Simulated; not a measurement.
# H6Rb2Be2, a composed functional: a self-consistent calculation at fixed positions

Program: an electronic-structure code (development build), plane waves with its own PAW datasets. The cell is a known structure type with other elements put in, then strained and with its atoms displaced. It was generated, and needn't be a real material.

## Input

Lengths are in Å, energies in eV and positions fractional. Keys for the starting density, mixing and convergence are left out.

```yaml
crystal:
  lattice:
    - [5.010119, -0.012777, -0.002129]
    - [-0.01488, 5.880268, 0.007537]
    - [-2.382267, 0.015542, 7.439394]
  atoms:
    - { symbol: H, position: [0.911838, 0.25307, 0.643565] }
    - { symbol: H, position: [0.090378, 0.781934, 0.352661] }
    - { symbol: Rb, position: [0.163415, 0.750469, 0.768666] }
    - { symbol: Rb, position: [0.806271, 0.23557, 0.22436] }
    - { symbol: H, position: [0.709921, 0.459291, 0.845702] }
    - { symbol: H, position: [0.295985, 0.938688, 0.175589] }
    - { symbol: H, position: [0.322495, 0.559644, 0.18523] }
    - { symbol: H, position: [0.702973, 0.052887, 0.827123] }
    - { symbol: Be, position: [0.748871, 0.252209, 0.755511] }
    - { symbol: Be, position: [0.254466, 0.742019, 0.242113] }
kpoints:
  mp_grid: { grid: [4, 3, 3], shift: [0.0, 0.5, 0.0] }
magnetization:
  spin_polarized: false
scf:
  occupations: { method: gaussian, width: 0.0242 }
  lower_state_search: "off"
hamiltonian:
  pseudopotentials: { kind: paw }
  xc: { exchange: { b88: 0.74, slater: 0.26 }, correlation: pbe }
basis:
  ecutwfc: 420
```

## Result

- Free energy: -6757.6207 eV per cell, -675.7621 eV per atom (its zero depends on the PAW datasets)
- Energy extrapolated to zero smearing: -6757.6207 eV per cell
- Valence electrons: 28
- k-points at the start of the run: 19
- Spin: not polarised

Electrons near each atom are the smooth valence density's integral over a sphere (radii in Å: H 0.66, Rb 1.40, Be 1.31). The spheres may overlap, only waves up to 11 Å⁻¹ are summed, and the values aren't ionic charges.

| Atom | Electrons |
|---|---|
| H 1 | 0.70 |
| H 2 | 0.69 |
| Rb 3 | 7.43 |
| Rb 4 | 7.43 |
| H 5 | 0.67 |
| H 6 | 0.72 |
| H 7 | 0.75 |
| H 8 | 0.71 |
| Be 9 | 2.29 |
| Be 10 | 2.54 |

Long-wave Fourier components of the smooth valence density, as its integral over the cell times exp(-iG·r), in electrons:

| h k l | d, Å | Re | Im |
|---|---|---|---|
| 0 0 1 | 7.438 | 2.98 | -0.10 |
| 0 1 0 | 5.880 | 0.73 | 0.21 |
| 1 0 0 | 4.771 | 5.90 | 0.56 |
| 1 0 -1 | 4.725 | -5.59 | -0.81 |
| 0 1 1 | 4.619 | -7.31 | -0.81 |
| 0 1 -1 | 4.607 | 7.19 | 0.38 |
| 0 0 2 | 3.719 | -14.4 | -0.27 |
| 1 -1 0 | 3.712 | -12.9 | -0.46 |
| 1 1 0 | 3.697 | 13.6 | 1.02 |
| 1 -1 -1 | 3.693 | -5.29 | -0.11 |
| 1 1 -1 | 3.673 | 4.51 | 0.97 |
| 1 0 1 | 3.553 | 2.51 | 1.50 |
| 1 0 -2 | 3.496 | -4.35 | -0.11 |
| 0 1 2 | 3.147 | -3.40 | -0.48 |

This state isn't known to be the ground state.
